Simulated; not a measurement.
# Cu2, r2SCAN +U: a self-consistent calculation at fixed positions

Program: an electronic-structure code (development build), plane waves with its own PAW datasets. The system is an isolated atom, molecule or cluster in a periodic box.

## Input

Lengths are in Å, energies in eV and positions fractional. Keys for the starting density, mixing and convergence are left out.

```yaml
crystal:
  lattice:
    - [11.083136, 0.0, 0.0]
    - [0.0, 10.745708, 0.0]
    - [0.0, 0.0, 10.882107]
  atoms:
    - { symbol: Cu, position: [0.156829, 0.48811, 0.939092] }
    - { symbol: Cu, position: [0.266334, 0.318378, 0.985947] }
kpoints:
  mp_grid: { grid: [1, 1, 1], shift: [0.0, 0.0, 0.0] }
magnetization:
  spin_polarized: false
scf:
  occupations: { method: fermi_dirac, width: 0.0106 }
  lower_state_search: "off"
hamiltonian:
  pseudopotentials: { kind: paw }
  xc: r2scan
  hubbard:
    projectors: all-electron-ortho-atomic
    sites: [{ species: Cu, l: d, u_eff: 4.19 }]
basis:
  ecutwfc: 500
```

## Result

- Free energy: -13256.7867 eV per cell, -6628.3933 eV per atom (its zero depends on the PAW datasets)
- Energy extrapolated to zero smearing: -13256.7867 eV per cell
- Valence electrons: 38
- k-points at the start of the run: 1
- Spin: not polarised

Electrons near each atom are the smooth valence density's integral over a sphere (radii in Å: Cu 1.40). The spheres may overlap, only waves up to 11 Å⁻¹ are summed, and the values aren't ionic charges.

| Atom | Electrons |
|---|---|
| Cu 1 | 18.13 |
| Cu 2 | 18.13 |

Eigenvalues of the Hubbard occupation matrices (for one spin):

- Cu 1 3d: 0.99 1.00 1.00 1.00 1.00
- Cu 2 3d: 0.99 1.00 1.00 1.00 1.00

Long-wave Fourier components of the smooth valence density, as its integral over the cell times exp(-iG·r), in electrons:

| h k l | d, Å | Re | Im |
|---|---|---|---|
| 1 0 0 | 11.083 | 8.37 | -34.0 |
| 0 0 1 | 10.882 | 35.7 | 8.56 |
| 0 1 0 | 10.746 | -26.3 | -18.3 |
| 1 0 1 | 7.765 | 14.7 | -28.5 |
| 1 0 -1 | 7.765 | 0.21 | -35.5 |
| 1 1 0 | 7.715 | -26.7 | 23.5 |
| 1 -1 0 | 7.715 | 8.41 | 21.9 |
| 0 1 1 | 7.646 | -22.3 | -25.1 |
| 0 1 -1 | 7.646 | -26.4 | -10.3 |
| 1 1 1 | 6.294 | -31.3 | 16.5 |
| 1 1 -1 | 6.294 | -19.3 | 27.4 |
| 1 -1 1 | 6.294 | 2.45 | 18.6 |
| 1 -1 -1 | 6.294 | 15.0 | 21.9 |
| 2 0 0 | 5.542 | -23.9 | -12.5 |

This state isn't known to be the ground state.
